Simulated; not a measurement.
# Mo2TaN2, BLYP: a self-consistent calculation at fixed positions

Program: an electronic-structure code (development build), plane waves with its own PAW datasets. The cell is a crystal's, with a point defect. It was generated, and needn't be a real material.

## Input

Lengths are in Å, energies in eV and positions fractional. Keys for the starting density, mixing and convergence are left out.

```yaml
crystal:
  lattice:
    - [3.03369, -0.003894, -0.017033]
    - [-0.003894, 3.046701, 0.00798]
    - [-0.043121, 0.020202, 7.708622]
  atoms:
    - { symbol: Mo, position: [0.037155, 0.493977, 0.898711] }
    - { symbol: Mo, position: [0.52745, 0.026927, 0.090111] }
    - { symbol: Ta, position: [0.922948, 0.483815, 0.322751] }
    - { symbol: "N", position: [0.97158, 0.452152, 0.61569] }
    - { symbol: "N", position: [0.475269, 0.983069, 0.353658] }
kpoints:
  mp_grid: { grid: [6, 6, 3], shift: [0.5, 0.5, 0.0] }
magnetization:
  spin_polarized: false
scf:
  occupations: { method: fermi_dirac, width: 0.1099 }
  lower_state_search: "off"
hamiltonian:
  pseudopotentials: { kind: paw }
  xc: blyp
basis:
  ecutwfc: 420
```

## Result

- Free energy: -20663.8076 eV per cell, -4132.7615 eV per atom (its zero depends on the PAW datasets)
- Energy extrapolated to zero smearing: -20663.7536 eV per cell
- Valence electrons: 51
- k-points at the start of the run: 54
- Spin: not polarised

Electrons near each atom are the smooth valence density's integral over a sphere (radii in Å: Mo 1.40, Ta 1.40, N 1.02). The spheres may overlap, only waves up to 11 Å⁻¹ are summed, and the values aren't ionic charges.

| Atom | Electrons |
|---|---|
| Mo 1 | 12.79 |
| Mo 2 | 13.37 |
| Ta 3 | 11.66 |
| N 4 | 4.44 |
| N 5 | 5.14 |

Long-wave Fourier components of the smooth valence density, as its integral over the cell times exp(-iG·r), in electrons:

| h k l | d, Å | Re | Im |
|---|---|---|---|
| 0 0 1 | 7.708 | 9.36 | -10.2 |
| 0 0 2 | 3.854 | 1.33 | 6.69 |
| 0 1 0 | 3.047 | -6.42 | -2.97 |
| 1 0 0 | 3.034 | 5.56 | 2.77 |
| 0 1 1 | 2.838 | 2.96 | -7.76 |
| 1 0 -1 | 2.834 | -6.58 | -9.40 |
| 0 1 -1 | 2.828 | 3.30 | 6.67 |
| 1 0 1 | 2.812 | 0.42 | 6.07 |
| 0 0 3 | 2.569 | 6.79 | 1.99 |
| 1 0 -2 | 2.397 | -3.66 | -10.1 |
| 0 1 2 | 2.396 | 1.31 | -9.86 |
| 0 1 -2 | 2.384 | 3.98 | 9.05 |
| 1 0 2 | 2.371 | -1.03 | 7.51 |
| 1 -1 0 | 2.152 | -18.1 | 0.00 |

This state isn't known to be the ground state.
